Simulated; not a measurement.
# Lu2, r2SCAN: a self-consistent calculation at fixed positions

Program: an electronic-structure code (development build), plane waves with its own PAW datasets. The cell is strained, with displaced atoms. It was generated, and needn't be a real material.

## Input

Lengths are in Å, energies in eV and positions fractional. Keys for the starting density, mixing and convergence are left out.

```yaml
crystal:
  lattice:
    - [1.681977, 3.100409, -0.030973]
    - [-1.787312, 3.161225, -0.032498]
    - [0.002415, -0.058066, 5.446492]
  atoms:
    - { symbol: Lu, position: [0.345505, 0.355051, 0.291808] }
    - { symbol: Lu, position: [0.64699, 0.741686, 0.784653] }
kpoints:
  mp_grid: { grid: [6, 6, 4], shift: [0.0, 0.0, 0.0] }
magnetization:
  spin_polarized: false
scf:
  occupations: { method: tetrahedron }
  lower_state_search: "off"
hamiltonian:
  pseudopotentials: { kind: paw }
  xc: r2scan
basis:
  ecutwfc: 500
```

## Result

- Free energy: -29487.3671 eV per cell, -14743.6835 eV per atom (its zero depends on the PAW datasets)
- Valence electrons: 50
- k-points at the start of the run: 76
- Spin: not polarised

Electrons near each atom are the smooth valence density's integral over a sphere (radii in Å: Lu 1.40). The spheres may overlap, only waves up to 11 Å⁻¹ are summed, and the values aren't ionic charges.

| Atom | Electrons |
|---|---|
| Lu 1 | 22.82 |
| Lu 2 | 22.82 |

Long-wave Fourier components of the smooth valence density, as its integral over the cell times exp(-iG·r), in electrons:

| h k l | d, Å | Re | Im |
|---|---|---|---|
| 0 0 1 | 5.446 | -0.96 | 0.23 |
| 1 1 0 | 3.129 | -18.8 | 5.40 |
| 0 1 0 | 3.078 | -11.6 | 3.63 |
| 1 0 0 | 2.990 | -19.9 | -0.47 |
| 1 1 -1 | 2.738 | -26.4 | 1.06 |
| 0 0 2 | 2.723 | -28.6 | 14.9 |
| 0 1 -1 | 2.692 | 30.2 | -1.92 |
| 1 1 1 | 2.689 | 23.4 | -13.4 |
| 0 1 1 | 2.668 | -25.3 | 15.3 |
| 1 0 -1 | 2.632 | 25.1 | 6.78 |
| 1 0 1 | 2.610 | -24.5 | 5.38 |
| 1 1 -2 | 2.075 | 15.3 | 3.10 |
| 0 1 -2 | 2.050 | 7.86 | 1.40 |
| 1 1 2 | 2.033 | 9.71 | -9.24 |

This state isn't known to be the ground state.
